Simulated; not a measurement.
# O4Na2Mn2, r2SCAN: a self-consistent calculation at fixed positions

Program: an electronic-structure code (development build), plane waves with its own PAW datasets. The cell matches entry 1527918 of the Crystallography Open Database, at 1.039 times its volume per atom.

## Input

Lengths are in Å, energies in eV and positions fractional. Keys for the starting density, mixing and convergence are left out.

```yaml
crystal:
  lattice:
    - [5.70271908, 0.0, 0.0]
    - [0.0, 2.89694077, 0.0]
    - [2.27425044, 0.0, -5.38389352]
  atoms:
    - { symbol: O, position: [0.278, 0.0, 0.205] }
    - { symbol: O, position: [0.778, 0.5, 0.205] }
    - { symbol: O, position: [0.222, 0.5, 0.795] }
    - { symbol: O, position: [0.722, 0.0, 0.795] }
    - { symbol: Na, position: [0.0, 0.5, 0.5] }
    - { symbol: Na, position: [0.5, 0.0, 0.5] }
    - { symbol: Mn, position: [0.0, 0.0, 0.0] }
    - { symbol: Mn, position: [0.5, 0.5, 0.0] }
kpoints:
  mp_grid: { grid: [4, 6, 4], shift: [0.0, 0.0, 0.5] }
magnetization:
  spin_polarized: true
scf:
  occupations: { method: fermi_dirac }
hamiltonian:
  pseudopotentials: { kind: paw }
  xc: r2scan
basis:
  ecutwfc: 500
```

## Result

- Free energy: -13065.3836 eV per cell, -1633.1730 eV per atom (its zero depends on the PAW datasets)
- Energy extrapolated to zero smearing: -13065.3832 eV per cell
- Valence electrons: 72
- k-points at the start of the run: 48 (the crystal's symmetry wasn't imposed)
- Spin: collinear
- Total spin moment of the cell: about 0.0 μB

Electrons near each atom are the smooth valence density's integral over a sphere (radii in Å: O 0.95, Na 1.40, Mn 1.40). The spheres may overlap, only waves up to 11 Å⁻¹ are summed, and the values aren't ionic charges. The spin moments are the program's own, from other spheres that don't overlap.

| Atom | Electrons | Spin moment, μB |
|---|---|---|
| O 1 | 5.71 | -0.04 |
| O 2 | 5.71 | 0.04 |
| O 3 | 5.71 | 0.04 |
| O 4 | 5.71 | -0.04 |
| Na 5 | 8.49 | 0.00 |
| Na 6 | 8.49 | 0.00 |
| Mn 7 | 14.69 | -3.35 |
| Mn 8 | 14.69 | 3.35 |

Long-wave Fourier components of the smooth valence density, as its integral over the cell times exp(-iG·r), in electrons:

| h k l | d, Å | Re | Im |
|---|---|---|---|
| 0 0 1 | 5.384 | 16.3 | 0.00 |
| 2 0 1 | 2.835 | 7.92 | 0.00 |
| 0 0 2 | 2.692 | 17.6 | 0.00 |
| 2 0 0 | 2.627 | 16.0 | 0.00 |
| 1 1 0 | 2.537 | 3.19 | 0.00 |
| 1 -1 0 | 2.537 | 3.19 | 0.00 |
| 1 1 1 | 2.482 | 14.8 | 0.00 |
| 1 -1 1 | 2.482 | 14.8 | 0.00 |
| 2 0 2 | 2.405 | 44.4 | 0.00 |
| 1 1 -1 | 2.145 | 39.3 | 0.00 |
| 1 -1 -1 | 2.145 | 39.3 | 0.00 |
| 2 0 -1 | 2.065 | -2.82 | 0.00 |
| 1 1 2 | 2.048 | -0.20 | 0.00 |
| 1 -1 2 | 2.048 | -0.20 | 0.00 |

This state isn't known to be the ground state.
